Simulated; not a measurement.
# Ni3Se2Pb2, a composed functional: a self-consistent calculation at fixed positions

Program: an electronic-structure code (development build), plane waves with its own PAW datasets. The cell is strained, with displaced atoms. It was generated, and needn't be a real material.

## Input

Lengths are in Å, energies in eV and positions fractional. Keys for the starting density, mixing and convergence are left out.

```yaml
crystal:
  lattice:
    - [2.872408, 4.91534, -0.035033]
    - [-2.853884, 4.904645, -0.016255]
    - [-0.022095, -3.298433, 4.835403]
  atoms:
    - { symbol: Ni, position: [0.99188, 0.993724, 0.502119] }
    - { symbol: Ni, position: [0.489815, 0.020767, 0.51274] }
    - { symbol: Ni, position: [0.00033, 0.499573, 0.499007] }
    - { symbol: Se, position: [0.277074, 0.266388, 0.835506] }
    - { symbol: Se, position: [0.738265, 0.702259, 0.154704] }
    - { symbol: Pb, position: [0.492335, 0.519466, 0.516978] }
    - { symbol: Pb, position: [0.999479, 0.986985, 0.985523] }
kpoints:
  mp_grid: { grid: [2, 2, 2], shift: [0, 0, 0] }
magnetization:
  spin_polarized: false
scf:
  occupations: { method: fermi_dirac, width: 0.0212 }
hamiltonian:
  pseudopotentials: { kind: paw }
  xc:
    exchange: hjs_pbesol
    correlation: pbesol
    exx: { coeff: 0.286, omega: 0.22 }
basis:
  ecutwfc: 420
```

## Result

The hybrid ran on the mesh above. Its free energy and density were then corrected to a 4×4×4 mesh, by adding the change that a PBEsol run showed between the two meshes.

- Free energy: -51932.2708 eV per cell, -7418.8958 eV per atom (its zero depends on the PAW datasets)
- Valence electrons: 114
- k-points at the start of the run: 8
- Spin: not polarised

Electrons near each atom are the smooth valence density's integral over a sphere (radii in Å: Ni 1.38, Se 1.40, Pb 1.40). The spheres may overlap, only waves up to 11 Å⁻¹ are summed, and the values aren't ionic charges.

| Atom | Electrons |
|---|---|
| Ni 1 | 17.81 |
| Ni 2 | 17.70 |
| Ni 3 | 17.75 |
| Se 4 | 15.24 |
| Se 5 | 15.19 |
| Pb 6 | 11.93 |
| Pb 7 | 11.86 |

Long-wave Fourier components of the smooth valence density, as its integral over the cell times exp(-iG·r), in electrons:

| h k l | d, Å | Re | Im |
|---|---|---|---|
| 0 0 1 | 4.818 | -33.5 | 3.94 |
| 0 1 0 | 4.674 | 10.5 | 0.10 |
| 1 0 0 | 4.671 | 12.7 | -0.55 |
| 1 1 -1 | 4.664 | 9.53 | -2.05 |
| 1 0 -1 | 4.107 | -19.4 | 3.82 |
| 0 1 -1 | 4.077 | -19.9 | -1.94 |
| 1 1 0 | 4.042 | -20.4 | 1.31 |
| 1 1 -2 | 2.925 | 15.5 | 0.61 |
| 0 1 1 | 2.917 | 16.1 | 4.17 |
| 1 0 1 | 2.905 | 17.3 | -0.79 |
| 1 -1 0 | 2.863 | 21.7 | -4.86 |
| 2 1 -1 | 2.846 | 21.7 | -3.28 |
| 1 2 -1 | 2.837 | 21.4 | -1.03 |
| 1 0 -2 | 2.509 | -3.52 | -2.91 |

This state isn't known to be the ground state.
